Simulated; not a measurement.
# CuP, LDA +U: a self-consistent calculation at fixed positions

Program: an electronic-structure code (development build), plane waves with its own PAW datasets. The cell is a known structure type with other elements put in, at an estimated volume. It was generated, and needn't be a real material.

## Input

Lengths are in Å, energies in eV and positions fractional. Keys for the starting density, mixing and convergence are left out.

```yaml
crystal:
  lattice:
    - [0.0, 2.43301208, 2.43301208]
    - [2.43301208, 0.0, 2.43301208]
    - [2.43301208, 2.43301208, 0.0]
  atoms:
    - { symbol: Cu, position: [0.0, 0.0, 0.0], spin: 2.0 }
    - { symbol: P, position: [0.5, 0.5, 0.5] }
kpoints:
  mp_grid: { grid: [6, 6, 6], shift: [0.0, 0.0, 0.0] }
magnetization:
  spin_polarized: true
scf:
  occupations: { method: fermi_dirac, width: 0.0746 }
hamiltonian:
  pseudopotentials: { kind: paw }
  xc: lda
  hubbard:
    projectors: all-electron-ortho-atomic
    sites: [{ species: Cu, l: d, u_eff: 2.61 }]
basis:
  ecutwfc: 420
```

## Result

- Free energy: -7280.8740 eV per cell, -3640.4370 eV per atom (its zero depends on the PAW datasets)
- Energy extrapolated to zero smearing: -7280.8622 eV per cell
- Valence electrons: 24
- k-points at the start of the run: 16
- Spin: collinear, with every site's spin moment under 0.01 μB

Electrons near each atom are the smooth valence density's integral over a sphere (radii in Å: Cu 1.40, P 1.39). The spheres may overlap, only waves up to 11 Å⁻¹ are summed, and the values aren't ionic charges.

| Atom | Electrons |
|---|---|
| Cu 1 | 18.81 |
| P 2 | 4.56 |

Eigenvalues of the Hubbard occupation matrices (spin up; spin down):

- Cu 1 3d: 0.93 0.93 0.99 0.99 0.99; 0.93 0.93 0.99 0.99 0.99

Long-wave Fourier components of the smooth valence density, as its integral over the cell times exp(-iG·r), in electrons:

| h k l | d, Å | Re | Im |
|---|---|---|---|
| 0 1 0 | 2.809 | 12.6 | 0.00 |
| 1 0 0 | 2.809 | 12.6 | 0.00 |
| 1 1 1 | 2.809 | 12.6 | 0.00 |
| 0 0 1 | 2.809 | 12.6 | 0.00 |
| 0 1 1 | 2.433 | 13.9 | 0.00 |
| 1 0 1 | 2.433 | 13.9 | 0.00 |
| 1 1 0 | 2.433 | 13.9 | 0.00 |
| 1 2 1 | 1.720 | 9.94 | 0.00 |
| 1 -1 0 | 1.720 | 9.94 | 0.00 |
| 2 1 1 | 1.720 | 9.94 | 0.00 |
| 0 1 -1 | 1.720 | 9.94 | 0.00 |
| 1 0 -1 | 1.720 | 9.94 | 0.00 |
| 1 1 2 | 1.720 | 9.94 | 0.00 |
| 0 2 1 | 1.467 | 8.52 | 0.00 |

This state isn't known to be the ground state.
